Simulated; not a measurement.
# Sr2Ti2O6, PBE +U: a self-consistent calculation at fixed positions

Program: an electronic-structure code (development build), plane waves with its own PAW datasets. The cell matches entry 7212245 of the Crystallography Open Database, at 1.040 times its volume per atom.

## Input

Lengths are in Å, energies in eV and positions fractional. Keys for the starting density, mixing and convergence are left out.

```yaml
crystal:
  lattice:
    - [3.9558607, 3.9558607, 0.0]
    - [0.0, 3.9558607, 3.9558607]
    - [3.9558607, 0.0, 3.9558607]
  atoms:
    - { symbol: Sr, position: [0.0, 0.0, 0.0] }
    - { symbol: Sr, position: [0.5, 0.5, 0.5] }
    - { symbol: Ti, position: [0.25, 0.25, 0.25] }
    - { symbol: Ti, position: [0.75, 0.75, 0.75] }
    - { symbol: O, position: [0.0, 0.5, 0.0] }
    - { symbol: O, position: [0.5, 0.0, 0.5] }
    - { symbol: O, position: [0.0, 0.0, 0.5] }
    - { symbol: O, position: [0.5, 0.5, 0.0] }
    - { symbol: O, position: [0.0, 0.5, 0.5] }
    - { symbol: O, position: [0.5, 0.0, 0.0] }
kpoints:
  mp_grid: { grid: [4, 4, 4], shift: [0.0, 0.0, 0.0] }
magnetization:
  spin_polarized: true
scf:
  occupations: { method: fermi_dirac }
hamiltonian:
  pseudopotentials: { kind: paw }
  xc: pbe
  hubbard:
    projectors: all-electron-ortho-atomic
    sites: [{ species: Ti, l: d, u_eff: 6.21 }]
basis:
  ecutwfc: 420
```

## Result

- Free energy: -15498.3693 eV per cell, -1549.8369 eV per atom (its zero depends on the PAW datasets)
- Energy extrapolated to zero smearing: -15498.3693 eV per cell
- Valence electrons: 80
- k-points at the start of the run: 8
- Spin: collinear, with every site's spin moment under 0.01 μB

Electrons near each atom are the smooth valence density's integral over a sphere (radii in Å: Sr 1.40, Ti 1.40, O 0.95). The spheres may overlap, only waves up to 11 Å⁻¹ are summed, and the values aren't ionic charges.

| Atom | Electrons |
|---|---|
| Sr 1 | 8.05 |
| Sr 2 | 8.05 |
| Ti 3 | 11.70 |
| Ti 4 | 11.70 |
| O 5 | 5.75 |
| O 6 | 5.75 |
| O 7 | 5.75 |
| O 8 | 5.75 |
| O 9 | 5.75 |
| O 10 | 5.75 |

Long-wave Fourier components of the smooth valence density, as its integral over the cell times exp(-iG·r), in electrons:

| h k l | d, Å | Re | Im |
|---|---|---|---|
| 1 1 0 | 3.956 | -15.1 | 0.00 |
| 0 1 1 | 3.956 | -15.1 | 0.00 |
| 1 0 1 | 3.956 | -15.1 | 0.00 |
| 0 1 -1 | 2.797 | 13.1 | 0.00 |
| 1 0 -1 | 2.797 | 13.1 | 0.00 |
| 1 2 1 | 2.797 | 13.1 | 0.00 |
| 1 -1 0 | 2.797 | 13.1 | 0.00 |
| 2 1 1 | 2.797 | 13.1 | 0.00 |
| 1 1 2 | 2.797 | 13.1 | 0.00 |
| 0 2 0 | 2.284 | 16.8 | 0.00 |
| 2 0 0 | 2.284 | 16.8 | 0.00 |
| 2 2 2 | 2.284 | 16.8 | 0.00 |
| 0 0 2 | 2.284 | 16.8 | 0.00 |
| 2 2 0 | 1.978 | 31.8 | 0.00 |

This state isn't known to be the ground state.
